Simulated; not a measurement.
# F, r2SCAN: a self-consistent calculation at fixed positions

Program: an electronic-structure code (development build), plane waves with its own PAW datasets. The system is an isolated atom, molecule or cluster in a periodic box.

## Input

Lengths are in Å, energies in eV and positions fractional. Keys for the starting density, mixing and convergence are left out.

```yaml
crystal:
  lattice:
    - [8.44096, 0.0, 0.0]
    - [0.0, 8.256453, 0.0]
    - [0.0, 0.0, 8.187474]
  atoms:
    - { symbol: F, position: [0.5, 0.5, 0.5], spin: 1.0 }
kpoints:
  mp_grid: { grid: [1, 1, 1], shift: [0.0, 0.0, 0.0] }
magnetization:
  spin_polarized: true
scf:
  occupations: { method: fermi_dirac }
hamiltonian:
  pseudopotentials: { kind: paw }
  xc: r2scan
basis:
  ecutwfc: 500
```

## Result

- Free energy: -805.9769 eV per cell, -805.9769 eV per atom (its zero depends on the PAW datasets)
- Energy extrapolated to zero smearing: -805.9769 eV per cell
- Valence electrons: 7
- k-points at the start of the run: 1 (the crystal's symmetry wasn't imposed)
- Spin: collinear
- Total spin moment of the cell: about 1.0 μB

Electrons near each atom are the smooth valence density's integral over a sphere (radii in Å: F 0.96). The spheres may overlap, only waves up to 11 Å⁻¹ are summed, and the values aren't ionic charges. The spin moments are the program's own, from other spheres that don't overlap.

| Atom | Electrons | Spin moment, μB |
|---|---|---|
| F 1 | 6.26 | 1.00 |

Long-wave Fourier components of the smooth valence density, as its integral over the cell times exp(-iG·r), in electrons:

| h k l | d, Å | Re | Im |
|---|---|---|---|
| 1 0 0 | 8.441 | -6.72 | 0.00 |
| 0 1 0 | 8.257 | -6.73 | 0.00 |
| 0 0 1 | 8.188 | -6.73 | 0.00 |
| 1 1 0 | 5.902 | 6.47 | 0.00 |
| 1 -1 0 | 5.902 | 6.47 | 0.00 |
| 1 0 1 | 5.877 | 6.47 | 0.00 |
| 1 0 -1 | 5.877 | 6.47 | 0.00 |
| 0 1 1 | 5.814 | 6.53 | 0.00 |
| 0 1 -1 | 5.814 | 6.43 | 0.00 |
| 1 1 1 | 4.788 | -6.28 | 0.00 |
| 1 1 -1 | 4.788 | -6.18 | 0.00 |
| 1 -1 1 | 4.788 | -6.18 | 0.00 |
| 1 -1 -1 | 4.788 | -6.28 | 0.00 |
| 2 0 0 | 4.221 | 5.97 | 0.00 |

This state isn't known to be the ground state.
